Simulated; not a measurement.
# LaO3Ni, HSE06: a self-consistent calculation at fixed positions

Program: an electronic-structure code (development build), plane waves with its own PAW datasets. The cell is a known structure type with other elements put in, at an estimated volume. It was generated, and needn't be a real material.

## Input

Lengths are in Å, energies in eV and positions fractional. Keys for the starting density, mixing and convergence are left out.

```yaml
crystal:
  lattice:
    - [3.78914062, 0.0, 0.0]
    - [0.0, 3.78914062, 0.0]
    - [0.0, 0.0, 3.78914062]
  atoms:
    - { symbol: La, position: [0.0, 0.0, 0.0] }
    - { symbol: O, position: [0.5, 0.5, 0.0] }
    - { symbol: O, position: [0.0, 0.5, 0.5] }
    - { symbol: O, position: [0.5, 0.0, 0.5] }
    - { symbol: Ni, position: [0.5, 0.5, 0.5], spin: 2.0 }
kpoints:
  mp_grid: { grid: [5, 5, 5], shift: [0, 0, 0] }
magnetization:
  spin_polarized: true
scf:
  occupations: { method: fermi_dirac }
hamiltonian:
  pseudopotentials: { kind: paw }
  xc: hse06
basis:
  ecutwfc: 420
```

## Result

- Free energy: -13797.3810 eV per cell, -2759.4762 eV per atom (its zero depends on the PAW datasets)
- Energy extrapolated to zero smearing: -13797.3742 eV per cell
- Valence electrons: 47
- k-points at the start of the run: 10
- Spin: collinear
- Total spin moment of the cell: about -0.1 μB

Electrons near each atom are the smooth valence density's integral over a sphere (radii in Å: La 1.40, O 0.95, Ni 1.38). The spheres may overlap, only waves up to 11 Å⁻¹ are summed, and the values aren't ionic charges. The spin moments are the program's own, from other spheres that don't overlap.

| Atom | Electrons | Spin moment, μB |
|---|---|---|
| La 1 | 8.10 | 0.00 |
| O 2 | 5.74 | 0.01 |
| O 3 | 5.74 | 0.01 |
| O 4 | 5.74 | 0.01 |
| Ni 5 | 18.97 | -0.10 |

Long-wave Fourier components of the smooth valence density, as its integral over the cell times exp(-iG·r), in electrons:

| h k l | d, Å | Re | Im |
|---|---|---|---|
| 0 0 1 | 3.789 | -14.3 | 0.00 |
| 0 1 0 | 3.789 | -14.3 | 0.00 |
| 1 0 0 | 3.789 | -14.3 | 0.00 |
| 0 1 1 | 2.679 | 11.7 | 0.00 |
| 0 1 -1 | 2.679 | 11.7 | 0.00 |
| 1 0 1 | 2.679 | 11.7 | 0.00 |
| 1 0 -1 | 2.679 | 11.7 | 0.00 |
| 1 1 0 | 2.679 | 11.7 | 0.00 |
| 1 -1 0 | 2.679 | 11.7 | 0.00 |
| 1 1 1 | 2.188 | 0.97 | 0.00 |
| 1 1 -1 | 2.188 | 0.97 | 0.00 |
| 1 -1 1 | 2.188 | 0.97 | 0.00 |
| 1 -1 -1 | 2.188 | 0.97 | 0.00 |
| 0 0 2 | 1.895 | 19.4 | 0.00 |

A later search on this cell and these settings reached a state 83 meV per atom lower, so the state above isn't the ground state.
